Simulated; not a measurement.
# BiMnO3, a composed functional: a self-consistent calculation at fixed positions

Program: an electronic-structure code (development build), plane waves with its own PAW datasets. The cell is a known structure type with other elements put in, at an estimated volume. It was generated, and needn't be a real material.

## Input

Lengths are in Å, energies in eV and positions fractional. Keys for the starting density, mixing and convergence are left out.

```yaml
crystal:
  lattice:
    - [3.95462274, 0.0, 0.0]
    - [0.0, 3.95462274, 0.0]
    - [0.0, 0.0, 4.20881188]
  atoms:
    - { symbol: Bi, position: [0.0, 0.0, 0.0], spin: 0.0 }
    - { symbol: Mn, position: [0.5, 0.5, 0.539], spin: 4.5 }
    - { symbol: O, position: [0.5, 0.5, 0.114], spin: 0.0 }
    - { symbol: O, position: [0.5, 0.0, 0.617], spin: 0.0 }
    - { symbol: O, position: [0.0, 0.5, 0.617], spin: 0.0 }
kpoints:
  mp_grid: { grid: [3, 3, 3], shift: [0, 0, 0] }
magnetization:
  spin_polarized: true
scf:
  occupations: { method: fermi_dirac }
  lower_state_search: full
hamiltonian:
  pseudopotentials: { kind: paw }
  xc: { exchange: pbesol, correlation: pbesol, exx: { coeff: 0.365 } }
basis:
  ecutwfc: 420
```

## Result

- Free energy: -17874.9398 eV per cell, -3574.9880 eV per atom (its zero depends on the PAW datasets)
- Energy extrapolated to zero smearing: -17874.9395 eV per cell
- Valence electrons: 48
- Spin: collinear
- Total spin moment of the cell: about 3.9 μB

Electrons near each atom are the smooth valence density's integral over a sphere (radii in Å: Bi 1.40, Mn 1.40, O 0.95). The spheres may overlap, only waves up to 11 Å⁻¹ are summed, and the values aren't ionic charges. The spin moments are the program's own, from other spheres that don't overlap.

| Atom | Electrons | Spin moment, μB |
|---|---|---|
| Bi 1 | 12.29 | 0.01 |
| Mn 2 | 15.11 | 3.34 |
| O 3 | 5.67 | -0.06 |
| O 4 | 5.66 | -0.06 |
| O 5 | 5.66 | -0.06 |

Long-wave Fourier components of the smooth valence density, as the integral over the cell of the density times exp(-iG·r), in electrons:

| h k l | d, Å | Re | Im |
|---|---|---|---|
| 0 0 1 | 4.209 | -5.26 | 6.51 |
| 0 1 0 | 3.955 | -7.09 | 0.00 |
| 1 0 0 | 3.955 | -7.09 | 0.00 |
| 0 1 1 | 2.882 | 13.8 | 0.47 |
| 0 1 -1 | 2.882 | 13.8 | -0.47 |
| 1 0 1 | 2.882 | 13.8 | 0.47 |
| 1 0 -1 | 2.882 | 13.8 | -0.47 |
| 1 1 0 | 2.796 | 12.7 | 0.00 |
| 1 -1 0 | 2.796 | 12.7 | 0.00 |
| 1 1 1 | 2.329 | 5.53 | -5.24 |
| 1 1 -1 | 2.329 | 5.53 | 5.24 |
| 1 -1 1 | 2.329 | 5.53 | -5.24 |
| 1 -1 -1 | 2.329 | 5.53 | 5.24 |
| 0 0 2 | 2.104 | 12.9 | -13.3 |

This state isn't known to be the ground state.
